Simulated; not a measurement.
# Cu2Cr4O8, PBE +U: a self-consistent calculation at fixed positions

Program: an electronic-structure code (development build), plane waves with its own PAW datasets. The cell is strained, with displaced atoms. It was generated, and needn't be a real material.

## Input

Lengths are in Å, energies in eV and positions fractional. Keys for the starting density, mixing and convergence are left out.

```yaml
crystal:
  lattice:
    - [-3.083687, 3.109458, 3.931217]
    - [3.068158, -2.978943, 3.818052]
    - [3.179903, 3.075159, -3.830085]
  atoms:
    - { symbol: Cu, position: [0.628624, 0.380436, 0.248726] }
    - { symbol: Cu, position: [0.367236, 0.624188, 0.749241] }
    - { symbol: Cr, position: [0.993762, 0.996993, 0.99255] }
    - { symbol: Cr, position: [0.997884, 0.503763, 0.004493] }
    - { symbol: Cr, position: [0.505014, 0.003522, 0.510038] }
    - { symbol: Cr, position: [0.993633, 0.995779, 0.490022] }
    - { symbol: O, position: [0.798526, 0.252892, 0.542193] }
    - { symbol: O, position: [0.25486, 0.217202, 0.476169] }
    - { symbol: O, position: [0.218211, 0.261737, 0.974369] }
    - { symbol: O, position: [0.251735, 0.788657, 0.029483] }
    - { symbol: O, position: [0.202344, 0.735663, 0.4623] }
    - { symbol: O, position: [0.748266, 0.204877, 0.962826] }
    - { symbol: O, position: [0.773861, 0.747386, 0.029616] }
    - { symbol: O, position: [0.751689, 0.78018, 0.537541] }
kpoints:
  mp_grid: { grid: [4, 4, 4], shift: [0.0, 0.5, 0.0] }
magnetization:
  spin_polarized: true
scf:
  occupations: { method: fermi_dirac }
hamiltonian:
  pseudopotentials: { kind: paw }
  xc: pbe
  hubbard:
    projectors: all-electron-ortho-atomic
    sites:
      - { species: Cr, l: d, u: 2.54, j: 0.71 }
      - { species: Cu, l: d, u: 1.9, j: 0.94 }
basis:
  ecutwfc: 420
```

## Result

- Free energy: -31298.6349 eV per cell, -2235.6168 eV per atom (its zero depends on the PAW datasets)
- Energy extrapolated to zero smearing: -31298.5682 eV per cell
- Valence electrons: 142
- k-points at the start of the run: 32
- Spin: collinear
- Total spin moment of the cell: about 4.1 μB

Electrons near each atom are the smooth valence density's integral over a sphere (radii in Å: Cu 1.40, Cr 1.40, O 0.95). The spheres may overlap, only waves up to 11 Å⁻¹ are summed, and the values aren't ionic charges. The spin moments are the program's own, from other spheres that don't overlap.

| Atom | Electrons | Spin moment, μB |
|---|---|---|
| Cu 1 | 18.63 | -0.48 |
| Cu 2 | 18.80 | -0.51 |
| Cr 3 | 13.98 | -2.29 |
| Cr 4 | 13.89 | 2.29 |
| Cr 5 | 13.75 | 2.35 |
| Cr 6 | 13.94 | 2.24 |
| O 7 | 5.71 | -0.07 |
| O 8 | 5.72 | -0.05 |
| O 9 | 5.70 | -0.07 |
| O 10 | 5.70 | -0.07 |
| O 11 | 5.71 | -0.07 |
| O 12 | 5.74 | -0.05 |
| O 13 | 5.72 | -0.06 |
| O 14 | 5.73 | -0.06 |

Long-wave Fourier components of the smooth valence density, as its integral over the cell times exp(-iG·r), in electrons:

| h k l | d, Å | Re | Im |
|---|---|---|---|
| 1 0 0 | 4.911 | 5.17 | 1.16 |
| 1 0 -1 | 4.873 | 2.28 | 0.82 |
| 0 1 0 | 4.851 | 2.78 | 0.95 |
| 0 1 -1 | 4.754 | -3.71 | -0.98 |
| 0 0 1 | 4.463 | 0.26 | 0.92 |
| 1 -1 0 | 4.326 | -0.33 | 0.90 |
| 1 1 -1 | 3.873 | 1.87 | -0.31 |
| 1 -1 -1 | 3.123 | 31.1 | 1.36 |
| 1 -1 1 | 3.090 | -31.1 | -1.30 |
| 1 1 0 | 2.955 | 28.0 | 2.30 |
| 2 0 -1 | 2.925 | 28.0 | 0.95 |
| 1 1 -2 | 2.896 | -28.2 | -2.07 |
| 0 2 -1 | 2.848 | -27.8 | 2.16 |
| 0 1 1 | 2.662 | -31.9 | 1.43 |

This state isn't known to be the ground state.
